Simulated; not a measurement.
# Na4HgP2, a composed functional: a self-consistent calculation at fixed positions

Program: an electronic-structure code (development build), plane waves with its own PAW datasets. The cell matches entry 7222946 of the Crystallography Open Database, at 0.970 times its volume per atom.

## Input

Lengths are in Å, energies in eV and positions fractional. Keys for the starting density, mixing and convergence are left out.

```yaml
crystal:
  lattice:
    - [2.47851429, 1.43097577, 8.39599685]
    - [-2.47851429, 1.43097577, 8.39599685]
    - [0.0, -2.86194164, 8.39599685]
  atoms:
    - { symbol: Na, position: [0.2075, 0.2075, 0.2075] }
    - { symbol: Na, position: [0.7925, 0.7925, 0.7925] }
    - { symbol: Hg, position: [0.0, 0.0, 0.0] }
    - { symbol: P, position: [0.0933, 0.0933, 0.0933] }
    - { symbol: P, position: [0.9067, 0.9067, 0.9067] }
    - { symbol: Na, position: [0.4019, 0.4019, 0.4019] }
    - { symbol: Na, position: [0.5981, 0.5981, 0.5981] }
kpoints:
  mp_grid: { grid: [4, 4, 4], shift: [0.0, 0.0, 0.0] }
magnetization:
  spin_polarized: false
scf:
  occupations: { method: fermi_dirac }
  lower_state_search: "off"
hamiltonian:
  pseudopotentials: { kind: paw }
  xc: { exchange: { pbe: 0.5, rpbe: 0.5 }, correlation: vwn5 }
basis:
  ecutwfc: 420
```

## Result

- Free energy: -21463.2383 eV per cell, -3066.1769 eV per atom (its zero depends on the PAW datasets)
- Energy extrapolated to zero smearing: -21463.2379 eV per cell
- Valence electrons: 66
- k-points at the start of the run: 13
- Spin: not polarised

Electrons near each atom are the smooth valence density's integral over a sphere (radii in Å: Na 1.40, Hg 1.40, P 1.39). The spheres may overlap, only waves up to 11 Å⁻¹ are summed, and the values aren't ionic charges.

| Atom | Electrons |
|---|---|
| Na 1 | 8.28 |
| Na 2 | 8.28 |
| Hg 3 | 18.81 |
| P 4 | 4.59 |
| P 5 | 4.59 |
| Na 6 | 8.28 |
| Na 7 | 8.28 |

Long-wave Fourier components of the smooth valence density, as its integral over the cell times exp(-iG·r), in electrons:

| h k l | d, Å | Re | Im |
|---|---|---|---|
| 1 1 1 | 8.396 | 9.40 | 0.00 |
| 1 0 0 | 4.232 | 12.7 | 0.00 |
| 0 1 0 | 4.232 | 12.7 | 0.00 |
| 0 0 1 | 4.232 | 12.7 | 0.00 |
| 2 2 2 | 4.198 | -2.97 | 0.00 |
| 0 1 1 | 4.063 | 9.81 | 0.00 |
| 1 0 1 | 4.063 | 9.81 | 0.00 |
| 1 1 0 | 4.063 | 9.81 | 0.00 |
| 2 1 1 | 3.547 | 6.30 | 0.00 |
| 1 2 1 | 3.547 | 6.30 | 0.00 |
| 1 1 2 | 3.547 | 6.30 | 0.00 |
| 2 1 2 | 3.267 | 36.2 | 0.00 |
| 2 2 1 | 3.267 | 36.2 | 0.00 |
| 1 2 2 | 3.267 | 36.2 | 0.00 |

This state isn't known to be the ground state.
